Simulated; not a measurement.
# Co2F4, PBE: a self-consistent calculation at fixed positions

Program: an electronic-structure code (development build), plane waves with its own PAW datasets. The cell is strained, with displaced atoms. It was generated, and needn't be a real material.

## Input

Lengths are in Å, energies in eV and positions fractional. Keys for the starting density, mixing and convergence are left out.

```yaml
crystal:
  lattice:
    - [4.769115, -0.007582, 0.061006]
    - [-0.007582, 4.606967, -0.060939]
    - [0.041314, -0.041269, 3.203323]
  atoms:
    - { symbol: Co, position: [0.961571, 0.998787, 0.971303] }
    - { symbol: Co, position: [0.505269, 0.503204, 0.528202] }
    - { symbol: F, position: [0.335032, 0.3498, 0.991699] }
    - { symbol: F, position: [0.20356, 0.782179, 0.505415] }
    - { symbol: F, position: [0.692979, 0.69351, 0.976505] }
    - { symbol: F, position: [0.793139, 0.180031, 0.557975] }
kpoints:
  mp_grid: { grid: [4, 4, 6], shift: [0.5, 0.0, 0.0] }
magnetization:
  spin_polarized: false
scf:
  occupations: { method: fermi_dirac }
  lower_state_search: "off"
hamiltonian:
  pseudopotentials: { kind: paw }
  xc: pbe
basis:
  ecutwfc: 420
```

## Result

- Free energy: -13482.2466 eV per cell, -2247.0411 eV per atom (its zero depends on the PAW datasets)
- Energy extrapolated to zero smearing: -13482.1362 eV per cell
- Valence electrons: 62
- k-points at the start of the run: 48
- Spin: not polarised

Electrons near each atom are the smooth valence density's integral over a sphere (radii in Å: Co 1.39, F 0.96). The spheres may overlap, only waves up to 11 Å⁻¹ are summed, and the values aren't ionic charges.

| Atom | Electrons |
|---|---|
| Co 1 | 16.73 |
| Co 2 | 17.07 |
| F 3 | 6.72 |
| F 4 | 6.68 |
| F 5 | 6.73 |
| F 6 | 6.74 |

Long-wave Fourier components of the smooth valence density, as the integral over the cell of the density times exp(-iG·r), in electrons:

| h k l | d, Å | Re | Im |
|---|---|---|---|
| 1 0 0 | 4.768 | -2.35 | 4.46 |
| 0 1 0 | 4.606 | -1.93 | 1.71 |
| 1 -1 0 | 3.317 | 27.7 | 4.41 |
| 1 1 0 | 3.308 | 30.3 | 5.52 |
| 0 0 1 | 3.202 | 0.30 | 7.93 |
| 1 0 1 | 2.690 | 13.1 | 3.17 |
| 0 1 -1 | 2.662 | 14.5 | -0.67 |
| 1 0 -1 | 2.627 | 18.2 | 2.88 |
| 0 1 1 | 2.597 | 16.1 | 0.20 |
| 2 0 0 | 2.384 | 7.02 | 5.30 |
| 1 -1 1 | 2.347 | 14.8 | 5.82 |
| 0 2 0 | 2.303 | 9.57 | -0.63 |
| 1 1 -1 | 2.302 | -13.8 | -1.61 |
| 1 1 1 | 2.300 | -14.6 | 8.23 |

This state isn't known to be the ground state. Spin polarisation was switched off, and a magnetic state may lie much lower.
